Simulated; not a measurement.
# Yb4Pt8Si4, PBE: a self-consistent calculation at fixed positions

Program: an electronic-structure code (development build), plane waves with its own PAW datasets. The cell is strained, with displaced atoms. It was generated, and needn't be a real material.

## Input

Lengths are in Å, energies in eV and positions fractional. Keys for the starting density, mixing and convergence are left out.

```yaml
crystal:
  lattice:
    - [7.19885, 0.013412, -0.009676]
    - [0.01291, 6.949404, 0.000249]
    - [-0.007286, 0.000195, 5.458786]
  atoms:
    - { symbol: Yb, position: [0.034534, 0.260191, 0.607859] }
    - { symbol: Yb, position: [0.502327, 0.770506, 0.134811] }
    - { symbol: Yb, position: [0.522283, 0.251163, 0.877193] }
    - { symbol: Yb, position: [0.012383, 0.743931, 0.329908] }
    - { symbol: Pt, position: [0.161125, 0.029674, 0.100073] }
    - { symbol: Pt, position: [0.339196, 0.964322, 0.563716] }
    - { symbol: Pt, position: [0.656249, 0.454276, 0.383078] }
    - { symbol: Pt, position: [0.792187, 0.562529, 0.900689] }
    - { symbol: Pt, position: [0.806015, 0.965078, 0.88615] }
    - { symbol: Pt, position: [0.674699, 0.084239, 0.410111] }
    - { symbol: Pt, position: [0.304975, 0.556152, 0.593474] }
    - { symbol: Pt, position: [0.182827, 0.467158, 0.130699] }
    - { symbol: Si, position: [0.378731, 0.255076, 0.364553] }
    - { symbol: Si, position: [0.115245, 0.75566, 0.841163] }
    - { symbol: Si, position: [0.878751, 0.256046, 0.113236] }
    - { symbol: Si, position: [0.625097, 0.745785, 0.601409] }
kpoints:
  mp_grid: { grid: [3, 3, 4], shift: [0.5, 0.5, 0.0] }
magnetization:
  spin_polarized: false
scf:
  occupations: { method: fermi_dirac }
  lower_state_search: "off"
hamiltonian:
  pseudopotentials: { kind: paw }
  xc: pbe
basis:
  ecutwfc: 420
```

## Result

- Free energy: -157921.6599 eV per cell, -9870.1037 eV per atom (its zero depends on the PAW datasets)
- Energy extrapolated to zero smearing: -157921.3357 eV per cell
- Valence electrons: 256
- k-points at the start of the run: 19
- Spin: not polarised

Electrons near each atom are the smooth valence density's integral over a sphere (radii in Å: Yb 1.40, Pt 1.40, Si 1.40). The spheres may overlap, only waves up to 11 Å⁻¹ are summed, and the values aren't ionic charges.

| Atom | Electrons |
|---|---|
| Yb 1 | 22.14 |
| Yb 2 | 22.23 |
| Yb 3 | 22.18 |
| Yb 4 | 22.38 |
| Pt 5 | 17.19 |
| Pt 6 | 17.24 |
| Pt 7 | 17.28 |
| Pt 8 | 17.16 |
| Pt 9 | 17.16 |
| Pt 10 | 17.24 |
| Pt 11 | 17.23 |
| Pt 12 | 17.20 |
| Si 13 | 4.15 |
| Si 14 | 3.76 |
| Si 15 | 3.79 |
| Si 16 | 3.90 |

Long-wave Fourier components of the smooth valence density, as its integral over the cell times exp(-iG·r), in electrons:

| h k l | d, Å | Re | Im |
|---|---|---|---|
| 1 0 0 | 7.199 | -5.73 | -1.66 |
| 0 1 0 | 6.949 | 0.17 | -0.30 |
| 0 0 1 | 5.459 | -2.29 | -11.5 |
| 1 1 0 | 5.009 | 1.68 | 4.62 |
| 1 -1 0 | 4.990 | -5.98 | -0.78 |
| 1 0 -1 | 4.355 | -1.49 | 15.2 |
| 1 0 1 | 4.344 | -15.0 | 8.10 |
| 0 1 1 | 4.293 | 35.1 | 10.4 |
| 0 1 -1 | 4.293 | -29.7 | 6.55 |
| 1 1 -1 | 3.694 | -9.68 | 7.10 |
| 1 1 1 | 3.687 | -10.7 | -1.56 |
| 1 -1 -1 | 3.687 | 23.5 | -11.8 |
| 1 -1 1 | 3.680 | 13.9 | -1.40 |
| 2 0 0 | 3.599 | 8.35 | -24.8 |

This state isn't known to be the ground state.
